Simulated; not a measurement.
# Si2CaCu2, PBE: a self-consistent calculation at fixed positions

Program: an electronic-structure code (development build), plane waves with its own PAW datasets. The cell is strained, with displaced atoms. It was generated, and needn't be a real material.

## Input

Lengths are in Å, energies in eV and positions fractional. Keys for the starting density, mixing and convergence are left out.

```yaml
crystal:
  lattice:
    - [0.062802, 4.073247, -0.014064]
    - [3.910057, 0.062802, 0.045052]
    - [1.930672, 2.085431, -4.78317]
  atoms:
    - { symbol: Si, position: [0.389061, 0.390107, 0.230083] }
    - { symbol: Si, position: [0.614968, 0.60813, 0.774909] }
    - { symbol: Ca, position: [0.984162, 0.013784, 0.00931] }
    - { symbol: Cu, position: [0.777086, 0.251274, 0.489633] }
    - { symbol: Cu, position: [0.250108, 0.732139, 0.50641] }
kpoints:
  mp_grid: { grid: [5, 5, 4], shift: [0.0, 0.5, 0.0] }
magnetization:
  spin_polarized: false
scf:
  occupations: { method: fermi_dirac }
  lower_state_search: "off"
hamiltonian:
  pseudopotentials: { kind: paw }
  xc: pbe
basis:
  ecutwfc: 420
```

## Result

- Free energy: -16340.5531 eV per cell, -3268.1106 eV per atom (its zero depends on the PAW datasets)
- Energy extrapolated to zero smearing: -16340.5340 eV per cell
- Valence electrons: 56
- k-points at the start of the run: 51
- Spin: not polarised

Electrons near each atom are the smooth valence density's integral over a sphere (radii in Å: Si 1.40, Ca 1.40, Cu 1.40). The spheres may overlap, only waves up to 11 Å⁻¹ are summed, and the values aren't ionic charges.

| Atom | Electrons |
|---|---|
| Si 1 | 3.75 |
| Si 2 | 3.68 |
| Ca 3 | 8.63 |
| Cu 4 | 18.83 |
| Cu 5 | 18.83 |

Long-wave Fourier components of the smooth valence density, as its integral over the cell times exp(-iG·r), in electrons:

| h k l | d, Å | Re | Im |
|---|---|---|---|
| 0 0 1 | 4.798 | -25.5 | -0.89 |
| 1 0 1 | 3.759 | 2.91 | 0.43 |
| 1 0 0 | 3.738 | 6.56 | 0.47 |
| 0 1 0 | 3.649 | 1.95 | -0.69 |
| 0 1 1 | 3.590 | 4.18 | -0.90 |
| 1 1 1 | 2.865 | -21.1 | 0.30 |
| 1 -1 0 | 2.776 | -20.9 | 4.80 |
| 1 0 2 | 2.525 | 4.82 | -0.07 |
| 1 0 -1 | 2.506 | 1.61 | 1.11 |
| 0 1 -1 | 2.504 | 8.24 | -0.01 |
| 1 1 0 | 2.473 | 30.9 | -0.81 |
| 0 1 2 | 2.447 | 6.19 | -0.86 |
| 1 1 2 | 2.447 | 30.8 | -0.70 |
| 1 -1 1 | 2.426 | 30.5 | -2.68 |

This state isn't known to be the ground state.
